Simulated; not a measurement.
# CdIn2Te4, PBE: a self-consistent calculation at fixed positions

Program: an electronic-structure code (development build), plane waves with its own PAW datasets. The cell is a slab in vacuum. It was generated, and needn't be a real material.

## Input

Lengths are in Å, energies in eV and positions fractional. Keys for the starting density, mixing and convergence are left out.

```yaml
crystal:
  lattice:
    - [7.618953, 0.0, 0.0]
    - [-0.028862, 8.859297, 0.0]
    - [0.0, 0.0, 19.15644832]
  atoms:
    - { symbol: Cd, position: [0.206818, 0.688072, 0.52818678] }
    - { symbol: In, position: [0.223053, 0.194405, 0.52588829] }
    - { symbol: In, position: [0.707482, 0.429922, 0.52048027] }
    - { symbol: Te, position: [0.873423, 0.172813, 0.4861694] }
    - { symbol: Te, position: [0.36129, 0.430955, 0.47181322] }
    - { symbol: Te, position: [0.874328, 0.692169, 0.47792562] }
    - { symbol: Te, position: [0.389183, 0.931683, 0.48390912] }
kpoints:
  mp_grid: { grid: [3, 2, 1], shift: [0.0, 0.0, 0.0] }
magnetization:
  spin_polarized: false
scf:
  occupations: { method: fermi_dirac }
hamiltonian:
  pseudopotentials: { kind: paw }
  xc: pbe
basis:
  ecutwfc: 420
efield:
  axis: 3
  dipole_correction: true
```

## Result

- Free energy: -47369.4546 eV per cell, -6767.0649 eV per atom (its zero depends on the PAW datasets)
- Energy extrapolated to zero smearing: -47369.4391 eV per cell
- Valence electrons: 110
- k-points at the start of the run: 4
- Spin: not polarised

Electrons near each atom are the smooth valence density's integral over a sphere (radii in Å: Cd 1.40, In 1.40, Te 1.40). The spheres may overlap, only waves up to 11 Å⁻¹ are summed, and the values aren't ionic charges.

| Atom | Electrons |
|---|---|
| Cd 1 | 18.75 |
| In 2 | 11.49 |
| In 3 | 11.43 |
| Te 4 | 14.09 |
| Te 5 | 14.20 |
| Te 6 | 14.08 |
| Te 7 | 14.08 |

Long-wave Fourier components of the smooth valence density, as its integral over the cell times exp(-iG·r), in electrons:

| h k l | d, Å | Re | Im |
|---|---|---|---|
| 0 0 1 | 19.156 | -107 | -0.82 |
| 0 0 2 | 9.578 | 99.3 | 1.47 |
| 0 1 0 | 8.859 | -12.0 | 1.97 |
| 0 1 1 | 8.041 | 11.2 | -2.65 |
| 0 1 -1 | 8.041 | 11.9 | -1.15 |
| 1 0 0 | 7.619 | 3.89 | -17.7 |
| 1 0 1 | 7.080 | -0.95 | 18.3 |
| 1 0 -1 | 7.080 | -6.70 | 15.9 |
| 0 1 2 | 6.504 | -9.62 | 3.21 |
| 0 1 -2 | 6.504 | -11.0 | 0.20 |
| 0 0 3 | 6.386 | -87.6 | -1.84 |
| 1 0 2 | 5.963 | -1.87 | -17.7 |
| 1 0 -2 | 5.963 | 9.17 | -13.1 |
| 1 -1 0 | 5.786 | -8.20 | -7.79 |

This state isn't known to be the ground state.
